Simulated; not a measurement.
# VO3Cs, r2SCAN: a self-consistent calculation at fixed positions

Program: an electronic-structure code (development build), plane waves with its own PAW datasets. The cell is a known structure type with other elements put in, at an estimated volume. It was generated, and needn't be a real material.

## Input

Lengths are in Å, energies in eV and positions fractional. Keys for the starting density, mixing and convergence are left out.

```yaml
crystal:
  lattice:
    - [4.4207825, 0.0, 0.0]
    - [0.0, 4.4207825, 0.0]
    - [0.0, 0.0, 4.4207825]
  atoms:
    - { symbol: V, position: [0.0, 0.0, 0.0] }
    - { symbol: O, position: [0.5, 0.0, 0.0] }
    - { symbol: O, position: [0.0, 0.5, 0.0] }
    - { symbol: O, position: [0.0, 0.0, 0.5] }
    - { symbol: Cs, position: [0.5, 0.5, 0.5] }
kpoints:
  mp_grid: { grid: [4, 4, 4], shift: [0.0, 0.0, 0.0] }
magnetization:
  spin_polarized: false
scf:
  occupations: { method: fermi_dirac }
  lower_state_search: "off"
hamiltonian:
  pseudopotentials: { kind: paw }
  xc: r2scan
basis:
  ecutwfc: 500
```

## Result

- Free energy: -10307.7357 eV per cell, -2061.5471 eV per atom (its zero depends on the PAW datasets)
- Energy extrapolated to zero smearing: -10307.6997 eV per cell
- Valence electrons: 40
- k-points at the start of the run: 10
- Spin: not polarised

Electrons near each atom are the smooth valence density's integral over a sphere (radii in Å: V 1.40, O 0.95, Cs 1.40). The spheres may overlap, only waves up to 11 Å⁻¹ are summed, and the values aren't ionic charges.

| Atom | Electrons |
|---|---|
| V 1 | 11.57 |
| O 2 | 5.46 |
| O 3 | 5.46 |
| O 4 | 5.46 |
| Cs 5 | 6.72 |

Long-wave Fourier components of the smooth valence density, as its integral over the cell times exp(-iG·r), in electrons:

| h k l | d, Å | Re | Im |
|---|---|---|---|
| 0 0 1 | 4.421 | 9.96 | 0.00 |
| 0 1 0 | 4.421 | 9.96 | 0.00 |
| 1 0 0 | 4.421 | 9.96 | 0.00 |
| 0 1 1 | 3.126 | 6.90 | 0.00 |
| 0 1 -1 | 3.126 | 6.90 | 0.00 |
| 1 0 1 | 3.126 | 6.90 | 0.00 |
| 1 0 -1 | 3.126 | 6.90 | 0.00 |
| 1 1 0 | 3.126 | 6.90 | 0.00 |
| 1 -1 0 | 3.126 | 6.90 | 0.00 |
| 1 1 1 | 2.552 | -6.59 | 0.00 |
| 1 1 -1 | 2.552 | -6.59 | 0.00 |
| 1 -1 1 | 2.552 | -6.59 | 0.00 |
| 1 -1 -1 | 2.552 | -6.59 | 0.00 |
| 0 0 2 | 2.210 | 17.5 | 0.00 |

This state isn't known to be the ground state.
